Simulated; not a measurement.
# Ba2Ti2O6, r2SCAN: a self-consistent calculation at fixed positions

Program: an electronic-structure code (development build), plane waves with its own PAW datasets. The cell matches entry 2100860 of the Crystallography Open Database, at 0.973 times its volume per atom.

## Input

Lengths are in Å, energies in eV and positions fractional. Keys for the starting density, mixing and convergence are left out.

```yaml
crystal:
  lattice:
    - [3.96406252, 0.0, 0.0]
    - [0.0, 3.96406252, 0.0]
    - [0.0, 0.0, 7.96419981]
  atoms:
    - { symbol: Ba, position: [0.0, 0.0, 0.0] }
    - { symbol: Ba, position: [0.0, 0.0, 0.5] }
    - { symbol: Ti, position: [0.5, 0.5, 0.25] }
    - { symbol: Ti, position: [0.5, 0.5, 0.75] }
    - { symbol: O, position: [0.5, 0.5, 0.0] }
    - { symbol: O, position: [0.5, 0.5, 0.5] }
    - { symbol: O, position: [0.5, 0.0, 0.25] }
    - { symbol: O, position: [0.5, 0.0, 0.75] }
    - { symbol: O, position: [0.0, 0.5, 0.25] }
    - { symbol: O, position: [0.0, 0.5, 0.75] }
kpoints:
  mp_grid: { grid: [5, 5, 3], shift: [0.5, 0.5, 0.0] }
magnetization:
  spin_polarized: false
scf:
  occupations: { method: fermi_dirac }
hamiltonian:
  pseudopotentials: { kind: paw }
  xc: r2scan
basis:
  ecutwfc: 500
```

## Result

- Free energy: -20367.5660 eV per cell, -2036.7566 eV per atom (its zero depends on the PAW datasets)
- Energy extrapolated to zero smearing: -20367.5660 eV per cell
- Valence electrons: 80
- k-points at the start of the run: 12
- Spin: not polarised

Electrons near each atom are the smooth valence density's integral over a sphere (radii in Å: Ba 1.40, Ti 1.40, O 0.95). The spheres may overlap, only waves up to 11 Å⁻¹ are summed, and the values aren't ionic charges.

| Atom | Electrons |
|---|---|
| Ba 1 | 7.46 |
| Ba 2 | 7.46 |
| Ti 3 | 11.76 |
| Ti 4 | 11.76 |
| O 5 | 5.76 |
| O 6 | 5.76 |
| O 7 | 5.76 |
| O 8 | 5.76 |
| O 9 | 5.76 |
| O 10 | 5.76 |

Long-wave Fourier components of the smooth valence density, as its integral over the cell times exp(-iG·r), in electrons:

| h k l | d, Å | Re | Im |
|---|---|---|---|
| 0 0 2 | 3.982 | -17.0 | 0.00 |
| 0 1 0 | 3.964 | -17.0 | 0.00 |
| 1 0 0 | 3.964 | -17.0 | 0.00 |
| 0 1 2 | 2.809 | 10.8 | 0.00 |
| 0 1 -2 | 2.809 | 10.8 | 0.00 |
| 1 0 2 | 2.809 | 10.8 | 0.00 |
| 1 0 -2 | 2.809 | 10.8 | 0.00 |
| 1 1 0 | 2.803 | 10.8 | 0.00 |
| 1 -1 0 | 2.803 | 10.8 | 0.00 |
| 1 1 2 | 2.292 | 14.1 | 0.00 |
| 1 1 -2 | 2.292 | 14.1 | 0.00 |
| 1 -1 2 | 2.292 | 14.1 | 0.00 |
| 1 -1 -2 | 2.292 | 14.1 | 0.00 |
| 0 0 4 | 1.991 | 29.5 | 0.00 |

This state isn't known to be the ground state.
